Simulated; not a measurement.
# Os2Cl4, PBE +U: a self-consistent calculation at fixed positions

Program: an electronic-structure code (development build), plane waves with its own PAW datasets. The cell is a known structure type with other elements put in, at an estimated volume. It was generated, and needn't be a real material.

## Input

Lengths are in Å, energies in eV and positions fractional. Keys for the starting density, mixing and convergence are left out.

```yaml
crystal:
  lattice:
    - [6.027419, 0.0, 0.0]
    - [0.0, 6.027419, 0.0]
    - [0.0, 0.0, 3.997279]
  atoms:
    - { symbol: Os, position: [0.0, 0.0, 0.0] }
    - { symbol: Os, position: [0.5, 0.5, 0.5] }
    - { symbol: Cl, position: [0.30356, 0.30356, 0.0] }
    - { symbol: Cl, position: [0.19644, 0.80356, 0.5] }
    - { symbol: Cl, position: [0.69644, 0.69644, 0.0] }
    - { symbol: Cl, position: [0.80356, 0.19644, 0.5] }
kpoints:
  mp_grid: { grid: [3, 3, 5], shift: [0.0, 0.0, 0.0] }
magnetization:
  spin_polarized: true
scf:
  occupations: { method: methfessel_paxton, width: 0.0251 }
hamiltonian:
  pseudopotentials: { kind: paw }
  xc: pbe
  hubbard:
    projectors: all-electron-ortho-atomic
    sites: [{ species: Os, l: d, u: 4.06, j: 0.51 }]
    double_counting: amf
basis:
  ecutwfc: 420
```

## Result

- Free energy: -27088.6212 eV per cell, -4514.7702 eV per atom (its zero depends on the PAW datasets)
- Energy extrapolated to zero smearing: -27088.6212 eV per cell
- Valence electrons: 60
- k-points at the start of the run: 23 (the crystal's symmetry wasn't imposed)
- Spin: collinear, with every site's spin moment under 0.01 μB

Electrons near each atom are the smooth valence density's integral over a sphere (radii in Å: Os 1.40, Cl 1.28). The spheres may overlap, only waves up to 11 Å⁻¹ are summed, and the values aren't ionic charges.

| Atom | Electrons |
|---|---|
| Os 1 | 14.27 |
| Os 2 | 14.27 |
| Cl 3 | 6.23 |
| Cl 4 | 6.23 |
| Cl 5 | 6.23 |
| Cl 6 | 6.23 |

Long-wave Fourier components of the smooth valence density, as its integral over the cell times exp(-iG·r), in electrons:

| h k l | d, Å | Re | Im |
|---|---|---|---|
| 1 1 0 | 4.262 | 25.5 | 0.00 |
| 1 -1 0 | 4.262 | 25.5 | 0.00 |
| 0 1 1 | 3.331 | 14.5 | 0.00 |
| 0 1 -1 | 3.331 | 14.5 | 0.00 |
| 1 0 1 | 3.331 | 14.5 | 0.00 |
| 1 0 -1 | 3.331 | 14.5 | 0.00 |
| 0 2 0 | 3.014 | 7.30 | 0.00 |
| 2 0 0 | 3.014 | 7.30 | 0.00 |
| 1 1 1 | 2.916 | -11.8 | 0.00 |
| 1 1 -1 | 2.916 | -11.8 | 0.00 |
| 1 -1 1 | 2.916 | 11.8 | 0.00 |
| 1 -1 -1 | 2.916 | 11.8 | 0.00 |
| 1 2 0 | 2.696 | 6.93 | 0.00 |
| 1 -2 0 | 2.696 | -6.93 | 0.00 |

This state isn't known to be the ground state.
